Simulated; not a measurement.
# Cd4As6W2, r2SCAN: a self-consistent calculation at fixed positions

Program: an electronic-structure code (development build), plane waves with its own PAW datasets. The cell is a known structure type with other elements put in, at an estimated volume. It was generated, and needn't be a real material.

## Input

Lengths are in Å, energies in eV and positions fractional. Keys for the starting density, mixing and convergence are left out.

```yaml
crystal:
  lattice:
    - [4.02515826, 4.57020084, 0.0]
    - [4.02515826, -4.57020084, 0.0]
    - [1.52050481, 0.0, -7.60939461]
  atoms:
    - { symbol: Cd, position: [0.153, 0.847, 0.0] }
    - { symbol: Cd, position: [0.847, 0.153, 0.5] }
    - { symbol: Cd, position: [0.644, 0.36, 0.914] }
    - { symbol: Cd, position: [0.36, 0.644, 0.414] }
    - { symbol: As, position: [0.168, 0.074, 0.683] }
    - { symbol: As, position: [0.074, 0.168, 0.183] }
    - { symbol: As, position: [0.032, 0.452, 0.961] }
    - { symbol: As, position: [0.452, 0.032, 0.461] }
    - { symbol: As, position: [0.417, 0.323, 0.243] }
    - { symbol: As, position: [0.323, 0.417, 0.743] }
    - { symbol: W, position: [0.623, 0.883, 0.96] }
    - { symbol: W, position: [0.883, 0.623, 0.46] }
kpoints:
  mp_grid: { grid: [3, 3, 3], shift: [0.0, 0.0, 0.0] }
magnetization:
  spin_polarized: false
scf:
  occupations: { method: fermi_dirac }
  lower_state_search: "off"
hamiltonian:
  pseudopotentials: { kind: paw }
  xc: r2scan
basis:
  ecutwfc: 500
```

## Result

- Free energy: -83038.8202 eV per cell, -6919.9017 eV per atom (its zero depends on the PAW datasets)
- Energy extrapolated to zero smearing: -83038.5596 eV per cell
- Valence electrons: 198
- k-points at the start of the run: 10
- Spin: not polarised

Electrons near each atom are the smooth valence density's integral over a sphere (radii in Å: Cd 1.40, As 1.40, W 1.40). The spheres may overlap, only waves up to 11 Å⁻¹ are summed, and the values aren't ionic charges.

| Atom | Electrons |
|---|---|
| Cd 1 | 18.93 |
| Cd 2 | 18.93 |
| Cd 3 | 18.94 |
| Cd 4 | 18.94 |
| As 5 | 14.29 |
| As 6 | 14.29 |
| As 7 | 14.38 |
| As 8 | 14.38 |
| As 9 | 14.30 |
| As 10 | 14.30 |
| W 11 | 11.92 |
| W 12 | 11.92 |

Long-wave Fourier components of the smooth valence density, as its integral over the cell times exp(-iG·r), in electrons:

| h k l | d, Å | Re | Im |
|---|---|---|---|
| 0 1 0 | 5.974 | -0.32 | -26.5 |
| 1 0 0 | 5.974 | -0.32 | -26.5 |
| 0 1 1 | 5.079 | -6.60 | -1.63 |
| 1 0 1 | 5.079 | 6.60 | 1.63 |
| 1 -1 0 | 4.570 | -0.51 | 0.00 |
| 0 1 -1 | 4.393 | -14.5 | 4.19 |
| 1 0 -1 | 4.393 | 14.5 | -4.19 |
| 1 1 0 | 3.947 | 20.4 | -2.47 |
| 1 -1 1 | 3.918 | 7.26 | -22.0 |
| 1 -1 -1 | 3.918 | -7.26 | -22.0 |
| 0 0 2 | 3.805 | 43.2 | 27.5 |
| 0 1 2 | 3.449 | -2.50 | 4.00 |
| 1 0 2 | 3.449 | -2.50 | 4.00 |
| 1 1 2 | 3.055 | -2.22 | -1.61 |

This state isn't known to be the ground state.
